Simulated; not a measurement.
# O8Ca2Re2Li4, PBE +U: a self-consistent calculation at fixed positions

Program: an electronic-structure code (development build), plane waves with its own PAW datasets. The cell is a known structure type with other elements put in, at an estimated volume. It was generated, and needn't be a real material.

## Input

Lengths are in Å, energies in eV and positions fractional. Keys for the starting density, mixing and convergence are left out.

```yaml
crystal:
  lattice:
    - [0.0, 0.0, 6.57758095]
    - [-5.12742207, 5.12742207, 0.0]
    - [2.56371104, 2.56371104, -3.28879047]
  symmetry: { detect: false, time_reversal: true }
  atoms:
    - { symbol: O, position: [0.348, 0.0, 0.398] }
    - { symbol: O, position: [0.848, 0.5, 0.398] }
    - { symbol: O, position: [0.351, 0.301, 0.0] }
    - { symbol: O, position: [0.851, 0.801, 0.0] }
    - { symbol: O, position: [0.45, 0.5, 0.602] }
    - { symbol: O, position: [0.95, 0.0, 0.602] }
    - { symbol: O, position: [0.351, 0.699, 0.0] }
    - { symbol: O, position: [0.851, 0.199, 0.0] }
    - { symbol: Ca, position: [0.0, 0.5, 0.0] }
    - { symbol: Ca, position: [0.5, 0.0, 0.0] }
    - { symbol: Re, position: [0.0, 0.0, 0.0], spin: 2.0 }
    - { symbol: Re, position: [0.5, 0.5, 0.0], spin: 2.0 }
    - { symbol: Li, position: [0.0, 0.75, 0.5] }
    - { symbol: Li, position: [0.5, 0.25, 0.5] }
    - { symbol: Li, position: [0.0, 0.25, 0.5] }
    - { symbol: Li, position: [0.5, 0.75, 0.5] }
kpoints:
  mp_grid: { grid: [4, 3, 5], shift: [0.0, 0.5, 0.5] }
magnetization:
  spin_polarized: true
scf:
  occupations: { method: fermi_dirac }
  lower_state_search: standard
hamiltonian:
  pseudopotentials: { kind: paw }
  xc: pbe
  hubbard:
    projectors: all-electron-ortho-atomic
    sites: [{ species: Re, l: d, u_eff: 2.6 }, { species: O, l: p, u_eff: 0.0 }]
    v: [{ species: [Re, O], l: [d, p], v: 0.99, r_cut: 2.093 }]
basis:
  ecutwfc: 420
```

## Result

- Free energy: -30728.8914 eV per cell, -1920.5557 eV per atom (its zero depends on the PAW datasets)
- Energy extrapolated to zero smearing: -30728.8578 eV per cell
- Valence electrons: 110
- k-points at the start of the run: 31
- Spin: collinear
- Total spin moment of the cell: about 0.0 μB

Electrons near each atom are the smooth valence density's integral over a sphere (radii in Å: O 0.95, Ca 1.40, Re 1.40, Li 1.40). The spheres may overlap, only waves up to 11 Å⁻¹ are summed, and the values aren't ionic charges. The spin moments are the program's own, from other spheres that don't overlap.

| Atom | Electrons | Spin moment, μB |
|---|---|---|
| O 1 | 5.89 | 0.05 |
| O 2 | 5.89 | -0.05 |
| O 3 | 5.89 | -0.05 |
| O 4 | 5.89 | 0.05 |
| O 5 | 5.89 | -0.05 |
| O 6 | 5.89 | 0.05 |
| O 7 | 5.89 | -0.05 |
| O 8 | 5.89 | 0.05 |
| Ca 9 | 8.62 | 0.00 |
| Ca 10 | 8.62 | 0.00 |
| Re 11 | 15.98 | 0.37 |
| Re 12 | 15.98 | -0.37 |
| Li 13 | 3.74 | 0.00 |
| Li 14 | 3.74 | 0.00 |
| Li 15 | 3.74 | 0.00 |
| Li 16 | 3.74 | 0.00 |

Long-wave Fourier components of the smooth valence density, as its integral over the cell times exp(-iG·r), in electrons:

| h k l | d, Å | Re | Im |
|---|---|---|---|
| 1 -1 0 | 4.044 | 14.6 | 0.00 |
| 1 1 0 | 4.044 | 14.6 | 0.00 |
| 1 1 -1 | 4.044 | 14.6 | 0.00 |
| 1 -1 -1 | 4.044 | 14.6 | 0.00 |
| 0 0 1 | 3.626 | 28.1 | 0.00 |
| 0 2 0 | 3.626 | 28.1 | 0.00 |
| 2 0 -1 | 3.289 | 10.5 | 0.00 |
| 0 2 -1 | 2.564 | 4.73 | 0.00 |
| 0 2 1 | 2.564 | 4.73 | 0.00 |
| 2 0 0 | 2.436 | 27.9 | 26.7 |
| 2 0 -2 | 2.436 | 27.9 | 26.7 |
| 2 2 -1 | 2.436 | 27.9 | -26.7 |
| 2 -2 -1 | 2.436 | 27.9 | -26.7 |
| 1 -1 1 | 2.165 | -1.19 | 12.5 |

This state isn't known to be the ground state.
